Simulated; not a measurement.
# GeMg2, r2SCAN with spin-orbit coupling: a self-consistent calculation at fixed positions

Program: an electronic-structure code (development build), plane waves with its own PAW datasets. The cell is a known structure type with other elements put in, at an estimated volume. It was generated, and needn't be a real material.

## Input

Lengths are in Å, energies in eV and positions fractional. Keys for the starting density, mixing and convergence are left out.

```yaml
crystal:
  lattice:
    - [0.0, 3.19797, 3.19797]
    - [3.19797, 0.0, 3.19797]
    - [3.19797, 3.19797, 0.0]
  atoms:
    - { symbol: Ge, position: [0.0, 0.0, 0.0] }
    - { symbol: Mg, position: [0.25, 0.25, 0.25] }
    - { symbol: Mg, position: [0.75, 0.75, 0.75] }
kpoints:
  mp_grid: { grid: [5, 5, 5], shift: [0.0, 0.0, 0.0] }
magnetization:
  noncollinear: true
  spin_orbit: true
scf:
  occupations: { method: gaussian, width: 0.1035 }
hamiltonian:
  pseudopotentials: { kind: paw_fr }
  xc: r2scan
basis:
  ecutwfc: 500
```

## Result

- Free energy: -8153.8365 eV per cell, -2717.9455 eV per atom (its zero depends on the PAW datasets)
- Energy extrapolated to zero smearing: -8153.8365 eV per cell
- Valence electrons: 34
- k-points at the start of the run: 10
- Spin: spinor wavefunctions, with every site's spin moment under 0.01 μB

Electrons near each atom are the smooth valence density's integral over a sphere (radii in Å: Ge 1.40, Mg 1.40). The spheres may overlap, only waves up to 11 Å⁻¹ are summed, and the values aren't ionic charges.

| Atom | Electrons |
|---|---|
| Ge 1 | 13.13 |
| Mg 2 | 8.91 |
| Mg 3 | 8.91 |

Long-wave Fourier components of the smooth valence density, as its integral over the cell times exp(-iG·r), in electrons:

| h k l | d, Å | Re | Im |
|---|---|---|---|
| 0 0 1 | 3.693 | 10.9 | 0.00 |
| 0 1 0 | 3.693 | 10.9 | 0.00 |
| 1 0 0 | 3.693 | 10.9 | 0.00 |
| 1 1 1 | 3.693 | 10.9 | 0.00 |
| 0 1 1 | 3.198 | -4.38 | 0.00 |
| 1 0 1 | 3.198 | -4.38 | 0.00 |
| 1 1 0 | 3.198 | -4.38 | 0.00 |
| 0 1 -1 | 2.261 | 20.3 | 0.00 |
| 1 0 -1 | 2.261 | 20.3 | 0.00 |
| 1 1 2 | 2.261 | 20.3 | 0.00 |
| 1 2 1 | 2.261 | 20.3 | 0.00 |
| 1 -1 0 | 2.261 | 20.3 | 0.00 |
| 2 1 1 | 2.261 | 20.3 | 0.00 |
| 0 1 2 | 1.928 | 6.94 | 0.00 |

This state isn't known to be the ground state.
